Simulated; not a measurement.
# Sb2Te4Sn, PBE: a self-consistent calculation at fixed positions

Program: an electronic-structure code (development build), plane waves with its own PAW datasets. The cell is strained, with displaced atoms. It was generated, and needn't be a real material.

## Input

Lengths are in Å, energies in eV and positions fractional. Keys for the starting density, mixing and convergence are left out.

```yaml
crystal:
  lattice:
    - [4.385953, 0.023822, -0.02898]
    - [-2.172346, 3.805684, 0.022245]
    - [-2.279562, 1.2895, 13.969936]
  atoms:
    - { symbol: Sb, position: [0.474156, 0.614032, 0.289531] }
    - { symbol: Sb, position: [0.506226, 0.352075, 0.7166] }
    - { symbol: Te, position: [0.099549, 0.956905, 0.433224] }
    - { symbol: Te, position: [0.875387, 0.156313, 0.564998] }
    - { symbol: Sn, position: [0.048883, 0.044563, 0.998238] }
    - { symbol: Te, position: [0.331245, 0.762015, 0.846598] }
    - { symbol: Te, position: [0.706941, 0.269349, 0.132725] }
kpoints:
  mp_grid: { grid: [5, 5, 2], shift: [0.0, 0.0, 0.5] }
magnetization:
  spin_polarized: false
scf:
  occupations: { method: fermi_dirac, width: 0.03 }
  lower_state_search: "off"
hamiltonian:
  pseudopotentials: { kind: paw }
  xc: pbe
basis:
  ecutwfc: 420
```

## Result

- Free energy: -46912.7438 eV per cell, -6701.8205 eV per atom (its zero depends on the PAW datasets)
- Energy extrapolated to zero smearing: -46912.7419 eV per cell
- Valence electrons: 108
- k-points at the start of the run: 25
- Spin: not polarised

Electrons near each atom are the smooth valence density's integral over a sphere (radii in Å: Sb 1.40, Te 1.40, Sn 1.40). The spheres may overlap, only waves up to 11 Å⁻¹ are summed, and the values aren't ionic charges.

| Atom | Electrons |
|---|---|
| Sb 1 | 12.86 |
| Sb 2 | 12.92 |
| Te 3 | 14.04 |
| Te 4 | 14.07 |
| Sn 5 | 12.03 |
| Te 6 | 14.07 |
| Te 7 | 14.03 |

Long-wave Fourier components of the smooth valence density, as its integral over the cell times exp(-iG·r), in electrons:

| h k l | d, Å | Re | Im |
|---|---|---|---|
| 0 0 1 | 13.952 | -2.19 | 1.37 |
| 0 0 2 | 6.976 | 1.40 | 0.54 |
| 0 0 3 | 4.651 | -4.68 | -4.94 |
| 1 0 0 | 3.802 | -3.00 | -1.77 |
| 0 1 0 | 3.800 | 11.5 | -10.3 |
| 1 -1 -1 | 3.774 | -11.5 | 2.13 |
| 1 0 -1 | 3.765 | -14.8 | 0.76 |
| 0 1 1 | 3.758 | -1.06 | 3.44 |
| 1 -1 0 | 3.716 | 6.36 | 1.83 |
| 0 1 -1 | 3.581 | -5.48 | 0.63 |
| 1 0 1 | 3.578 | 1.34 | -4.84 |
| 1 -1 -2 | 3.575 | 7.29 | -7.19 |
| 1 0 -2 | 3.488 | 9.32 | 3.05 |
| 0 0 4 | 3.488 | 0.80 | -5.53 |

This state isn't known to be the ground state.
